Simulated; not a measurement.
# Sr2Ga2H2Si2, RPBE: a self-consistent calculation at fixed positions

Program: an electronic-structure code (development build), plane waves with its own PAW datasets. The cell is a crystal's, with a point defect. It was generated, and needn't be a real material.

## Input

Lengths are in Å, energies in eV and positions fractional. Keys for the starting density, mixing and convergence are left out.

```yaml
crystal:
  lattice:
    - [2.092218, 3.58738, -4.975934]
    - [-2.086301, 3.584383, 0.000304]
    - [2.059115, 3.569106, 4.948828]
  atoms:
    - { symbol: Sr, position: [0.986986, 0.028405, 0.005985] }
    - { symbol: Ga, position: [0.502867, 0.025383, 0.495882] }
    - { symbol: Sr, position: [0.057017, 0.666561, 0.600607] }
    - { symbol: Ga, position: [0.545046, 0.69916, 0.086663] }
    - { symbol: H, position: [0.388198, 0.680883, 0.285842] }
    - { symbol: H, position: [0.894314, 0.666268, 0.767792] }
    - { symbol: Si, position: [0.451657, 0.303127, 0.902056] }
    - { symbol: Si, position: [0.958951, 0.316115, 0.377869] }
kpoints:
  mp_grid: { grid: [3, 5, 3], shift: [0.0, 0.0, 0.0] }
magnetization:
  spin_polarized: false
scf:
  occupations: { method: fermi_dirac, width: 0.079 }
  lower_state_search: "off"
hamiltonian:
  pseudopotentials: { kind: paw }
  xc: rpbe
basis:
  ecutwfc: 420
```

## Result

- Free energy: -15983.0367 eV per cell, -1997.8796 eV per atom (its zero depends on the PAW datasets)
- Energy extrapolated to zero smearing: -15982.9958 eV per cell
- Valence electrons: 56
- k-points at the start of the run: 23
- Spin: not polarised

Electrons near each atom are the smooth valence density's integral over a sphere (radii in Å: Sr 1.40, Ga 1.40, H 0.66, Si 1.40). The spheres may overlap, only waves up to 11 Å⁻¹ are summed, and the values aren't ionic charges.

| Atom | Electrons |
|---|---|
| Sr 1 | 8.10 |
| Ga 2 | 11.58 |
| Sr 3 | 8.77 |
| Ga 4 | 12.26 |
| H 5 | 0.64 |
| H 6 | 0.78 |
| Si 7 | 3.43 |
| Si 8 | 3.44 |

Long-wave Fourier components of the smooth valence density, as the integral over the cell of the density times exp(-iG·r), in electrons:

| h k l | d, Å | Re | Im |
|---|---|---|---|
| 1 0 0 | 5.843 | -7.41 | 1.22 |
| 0 0 1 | 5.800 | -0.07 | -2.22 |
| 1 0 -1 | 4.962 | -2.92 | -3.62 |
| 0 1 1 | 3.827 | -2.79 | 3.81 |
| 1 1 0 | 3.826 | -5.05 | -3.06 |
| 0 1 0 | 3.603 | 7.28 | 10.0 |
| 1 0 1 | 3.594 | 2.88 | 11.0 |
| 1 1 1 | 3.581 | 5.04 | -14.5 |
| 2 0 -1 | 3.014 | -0.01 | 1.89 |
| 1 0 -2 | 2.997 | -8.37 | -1.65 |
| 2 0 0 | 2.921 | 26.2 | -4.80 |
| 1 -1 -1 | 2.921 | 13.3 | 13.1 |
| 1 1 -1 | 2.910 | 22.9 | -9.73 |
| 2 1 0 | 2.909 | 15.2 | 8.90 |

This state isn't known to be the ground state.
